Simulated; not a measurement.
# Na2In2Hg8, revPBE: a self-consistent calculation at fixed positions

Program: an electronic-structure code (development build), plane waves with its own PAW datasets. The cell is a known structure type with other elements put in, at an estimated volume. It was generated, and needn't be a real material.

## Input

Lengths are in Å, energies in eV and positions fractional. Keys for the starting density, mixing and convergence are left out.

```yaml
crystal:
  lattice:
    - [0.0, 6.504948, 0.0]
    - [6.504948, 0.0, 0.0]
    - [3.252474, 3.252474, -7.110999]
  atoms:
    - { symbol: Na, position: [0.375, 0.125, 0.75] }
    - { symbol: Na, position: [0.625, 0.875, 0.25] }
    - { symbol: In, position: [0.875, 0.625, 0.75] }
    - { symbol: In, position: [0.125, 0.375, 0.25] }
    - { symbol: Hg, position: [0.6367, 0.3026, 0.92] }
    - { symbol: Hg, position: [0.8026, 0.4433, 0.42] }
    - { symbol: Hg, position: [0.9433, 0.7774, 0.92] }
    - { symbol: Hg, position: [0.2774, 0.1367, 0.42] }
    - { symbol: Hg, position: [0.3633, 0.6974, 0.08] }
    - { symbol: Hg, position: [0.1974, 0.5567, 0.58] }
    - { symbol: Hg, position: [0.0567, 0.2226, 0.08] }
    - { symbol: Hg, position: [0.7226, 0.8633, 0.58] }
kpoints:
  mp_grid: { grid: [3, 3, 3], shift: [0.0, 0.0, 0.5] }
magnetization:
  spin_polarized: false
scf:
  occupations: { method: fermi_dirac }
  lower_state_search: "off"
hamiltonian:
  pseudopotentials: { kind: paw }
  xc: revpbe
basis:
  ecutwfc: 420
```

## Result

- Free energy: -124757.5509 eV per cell, -10396.4626 eV per atom (its zero depends on the PAW datasets)
- Energy extrapolated to zero smearing: -124757.4613 eV per cell
- Valence electrons: 204
- k-points at the start of the run: 6
- Spin: not polarised

Electrons near each atom are the smooth valence density's integral over a sphere (radii in Å: Na 1.40, In 1.40, Hg 1.40). The spheres may overlap, only waves up to 11 Å⁻¹ are summed, and the values aren't ionic charges.

| Atom | Electrons |
|---|---|
| Na 1 | 8.36 |
| Na 2 | 8.36 |
| In 3 | 13.13 |
| In 4 | 13.13 |
| Hg 5 | 18.84 |
| Hg 6 | 18.84 |
| Hg 7 | 18.84 |
| Hg 8 | 18.84 |
| Hg 9 | 18.84 |
| Hg 10 | 18.84 |
| Hg 11 | 18.84 |
| Hg 12 | 18.84 |

Long-wave Fourier components of the smooth valence density, as its integral over the cell times exp(-iG·r), in electrons:

| h k l | d, Å | Re | Im |
|---|---|---|---|
| 0 1 0 | 5.915 | -19.5 | 0.00 |
| 0 1 1 | 5.915 | -19.5 | 0.00 |
| 1 0 0 | 5.915 | 19.5 | 0.00 |
| 1 0 1 | 5.915 | -19.5 | 0.00 |
| 1 1 0 | 3.862 | -35.3 | 0.00 |
| 1 1 2 | 3.862 | 35.3 | 0.00 |
| 1 -1 1 | 3.862 | 35.3 | 0.00 |
| 1 -1 -1 | 3.862 | -35.3 | 0.00 |
| 0 1 2 | 3.831 | 22.4 | 0.00 |
| 0 1 -1 | 3.831 | 22.4 | 0.00 |
| 1 0 2 | 3.831 | -22.4 | 0.00 |
| 1 0 -1 | 3.831 | 22.4 | 0.00 |
| 0 0 2 | 3.555 | 29.2 | 0.00 |
| 0 2 1 | 3.252 | -41.1 | 0.00 |

This state isn't known to be the ground state.
